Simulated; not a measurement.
# Ca2CuO3, a composed functional: a self-consistent calculation at fixed positions

Program: an electronic-structure code (development build), plane waves with its own PAW datasets. The cell is strained, with displaced atoms. It was generated, and needn't be a real material.

## Input

Lengths are in Å, energies in eV and positions fractional. Keys for the starting density, mixing and convergence are left out.

```yaml
crystal:
  lattice:
    - [0.015997, 0.00719, 3.199122]
    - [0.00304, -3.691765, -0.008337]
    - [5.941064, 1.837365, -1.565354]
  atoms:
    - { symbol: Ca, position: [0.702899, 0.132665, 0.306611] }
    - { symbol: Ca, position: [0.366785, 0.860247, 0.669822] }
    - { symbol: Cu, position: [0.009459, 0.486341, 0.01378], spin: 1.0 }
    - { symbol: O, position: [0.891766, 0.277389, 0.662292] }
    - { symbol: O, position: [0.21978, 0.664459, 0.352212] }
    - { symbol: O, position: [0.987539, 0.027016, 0.966257] }
kpoints:
  mp_grid: { grid: [6, 5, 3], shift: [0, 0, 0] }
magnetization:
  spin_polarized: true
scf:
  occupations: { method: fermi_dirac }
hamiltonian:
  pseudopotentials: { kind: paw }
  xc: { exchange: pbe, correlation: pbe, exx: { coeff: 0.285 } }
basis:
  ecutwfc: 420
```

## Result

- Free energy: -11965.5007 eV per cell, -1994.2501 eV per atom (its zero depends on the PAW datasets)
- Energy extrapolated to zero smearing: -11965.5007 eV per cell
- Valence electrons: 57
- k-points at the start of the run: 46
- Spin: collinear
- Total spin moment of the cell: about 1.0 μB

Electrons near each atom are the smooth valence density's integral over a sphere (radii in Å: Ca 1.40, Cu 1.40, O 0.95). The spheres may overlap, only waves up to 11 Å⁻¹ are summed, and the values aren't ionic charges. The spin moments are the program's own, from other spheres that don't overlap.

| Atom | Electrons | Spin moment, μB |
|---|---|---|
| Ca 1 | 8.71 | 0.00 |
| Ca 2 | 9.16 | 0.00 |
| Cu 3 | 19.60 | 0.63 |
| O 4 | 5.76 | 0.13 |
| O 5 | 5.80 | 0.10 |
| O 6 | 5.89 | 0.11 |

Long-wave Fourier components of the smooth valence density, as its integral over the cell times exp(-iG·r), in electrons:

| h k l | d, Å | Re | Im |
|---|---|---|---|
| 0 0 1 | 5.950 | 9.59 | -0.43 |
| 0 1 0 | 3.528 | -5.37 | -2.60 |
| 0 1 -1 | 3.524 | -10.9 | -6.15 |
| 1 0 0 | 3.097 | 18.2 | -0.94 |
| 1 0 -1 | 3.082 | 16.4 | 0.60 |
| 0 0 2 | 2.975 | 7.66 | -1.50 |
| 0 1 1 | 2.705 | -11.1 | 0.39 |
| 0 1 -2 | 2.700 | -11.8 | -2.35 |
| 1 0 1 | 2.502 | 18.9 | 0.86 |
| 1 0 -2 | 2.478 | 17.9 | -1.12 |
| 1 -1 0 | 2.423 | -24.5 | 8.84 |
| 1 1 -1 | 2.412 | -25.7 | 0.81 |
| 1 -1 1 | 2.249 | -1.56 | 2.02 |
| 1 1 0 | 2.242 | -1.67 | -1.92 |

This state isn't known to be the ground state.
